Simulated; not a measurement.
# ErCo2Si2, PBE: a self-consistent calculation at fixed positions

Program: an electronic-structure code (development build), plane waves with its own PAW datasets. The cell matches entry 2207083 of the Crystallography Open Database, at 1.008 times its volume per atom.

## Input

Lengths are in Å, energies in eV and positions fractional. Keys for the starting density, mixing and convergence are left out.

```yaml
crystal:
  lattice:
    - [-1.94197261, 1.94197261, 4.8644559]
    - [1.94197261, -1.94197261, 4.8644559]
    - [1.94197261, 1.94197261, -4.8644559]
  atoms:
    - { symbol: Er, position: [0.0, 0.0, 0.0], spin: 3.0 }
    - { symbol: Co, position: [0.75, 0.25, 0.5], spin: 3.0 }
    - { symbol: Co, position: [0.25, 0.75, 0.5], spin: 3.0 }
    - { symbol: Si, position: [0.3745, 0.3745, 0.0], spin: 0.0 }
    - { symbol: Si, position: [0.6255, 0.6255, 0.0], spin: 0.0 }
kpoints:
  mp_grid: { grid: [5, 5, 7], shift: [0.0, 0.0, 0.5] }
magnetization:
  spin_polarized: true
scf:
  occupations: { method: gaussian, width: 0.0148 }
hamiltonian:
  pseudopotentials: { kind: paw }
  xc: pbe
basis:
  ecutwfc: 420
```

## Result

- Free energy: -23614.9810 eV per cell, -4722.9962 eV per atom (its zero depends on the PAW datasets)
- Energy extrapolated to zero smearing: -23614.9806 eV per cell
- Valence electrons: 64
- k-points at the start of the run: 88 (the crystal's symmetry wasn't imposed)
- Spin: collinear
- Total spin moment of the cell: about 2.6 μB

Electrons near each atom are the smooth valence density's integral over a sphere (radii in Å: Er 1.40, Co 1.39, Si 1.40). The spheres may overlap, only waves up to 11 Å⁻¹ are summed, and the values aren't ionic charges. The spin moments are the program's own, from other spheres that don't overlap.

| Atom | Electrons | Spin moment, μB |
|---|---|---|
| Er 1 | 20.01 | 2.66 |
| Co 2 | 17.13 | -0.02 |
| Co 3 | 17.13 | -0.02 |
| Si 4 | 3.86 | 0.00 |
| Si 5 | 3.86 | 0.00 |

Long-wave Fourier components of the smooth valence density, as its integral over the cell times exp(-iG·r), in electrons:

| h k l | d, Å | Re | Im |
|---|---|---|---|
| 1 1 -1 | 4.864 | -11.9 | 0.00 |
| 1 0 -1 | 3.607 | 13.8 | 0.00 |
| 0 1 0 | 3.607 | 13.8 | 0.00 |
| 0 1 -1 | 3.607 | 13.8 | 0.00 |
| 1 0 0 | 3.607 | 13.8 | 0.00 |
| 0 0 1 | 2.746 | -8.87 | 0.00 |
| 1 -1 0 | 2.746 | -8.87 | 0.00 |
| 1 2 -2 | 2.489 | 13.4 | 0.00 |
| 1 2 -1 | 2.489 | 13.4 | 0.00 |
| 2 1 -2 | 2.489 | 13.4 | 0.00 |
| 2 1 -1 | 2.489 | 13.4 | 0.00 |
| 2 2 -2 | 2.432 | 33.5 | 0.00 |
| 1 1 -2 | 2.392 | 34.1 | 0.00 |
| 2 0 -1 | 2.392 | 34.1 | 0.00 |

This state isn't known to be the ground state. An open f shell has many self-consistent states, and a run often ends in a higher one.
